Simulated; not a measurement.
# Ni4La2, r2SCAN: a self-consistent calculation at fixed positions

Program: an electronic-structure code (development build), plane waves with its own PAW datasets. The cell is a known structure type with other elements put in, at an estimated volume. It was generated, and needn't be a real material.

## Input

Lengths are in Å, energies in eV and positions fractional. Keys for the starting density, mixing and convergence are left out.

```yaml
crystal:
  lattice:
    - [0.0, 3.727831, 3.727831]
    - [3.727831, 0.0, 3.727831]
    - [3.727831, 3.727831, 0.0]
  atoms:
    - { symbol: Ni, position: [0.625, 0.625, 0.625] }
    - { symbol: Ni, position: [0.125, 0.625, 0.625] }
    - { symbol: Ni, position: [0.625, 0.625, 0.125] }
    - { symbol: Ni, position: [0.625, 0.125, 0.625] }
    - { symbol: La, position: [0.0, 0.0, 0.0] }
    - { symbol: La, position: [0.25, 0.25, 0.25] }
kpoints:
  mp_grid: { grid: [4, 4, 4], shift: [0.0, 0.0, 0.0] }
magnetization:
  spin_polarized: false
scf:
  occupations: { method: cold, width: 0.0132 }
  lower_state_search: "off"
hamiltonian:
  pseudopotentials: { kind: paw }
  xc: r2scan
basis:
  ecutwfc: 500
```

## Result

- Free energy: -35911.9294 eV per cell, -5985.3216 eV per atom (its zero depends on the PAW datasets)
- Energy extrapolated to zero smearing: -35911.9293 eV per cell
- Valence electrons: 94
- k-points at the start of the run: 8
- Spin: not polarised

Electrons near each atom are the smooth valence density's integral over a sphere (radii in Å: Ni 1.38, La 1.40). The spheres may overlap, only waves up to 11 Å⁻¹ are summed, and the values aren't ionic charges.

| Atom | Electrons |
|---|---|
| Ni 1 | 17.56 |
| Ni 2 | 17.56 |
| Ni 3 | 17.56 |
| Ni 4 | 17.56 |
| La 5 | 8.41 |
| La 6 | 8.41 |

Long-wave Fourier components of the smooth valence density, as its integral over the cell times exp(-iG·r), in electrons:

| h k l | d, Å | Re | Im |
|---|---|---|---|
| 0 0 1 | 4.304 | -15.7 | 15.7 |
| 0 1 0 | 4.304 | -15.7 | 15.7 |
| 1 0 0 | 4.304 | -15.7 | 15.7 |
| 1 1 1 | 4.304 | -15.7 | -15.7 |
| 0 1 -1 | 2.636 | 6.12 | 0.00 |
| 1 0 -1 | 2.636 | 6.12 | 0.00 |
| 1 1 2 | 2.636 | 6.12 | 0.00 |
| 1 2 1 | 2.636 | 6.12 | 0.00 |
| 1 -1 0 | 2.636 | 6.12 | 0.00 |
| 2 1 1 | 2.636 | 6.12 | 0.00 |
| 0 1 2 | 2.248 | 18.3 | 18.3 |
| 0 2 1 | 2.248 | 18.3 | 18.3 |
| 1 0 2 | 2.248 | 18.3 | 18.3 |
| 1 1 -1 | 2.248 | 18.3 | -18.3 |

This state isn't known to be the ground state.
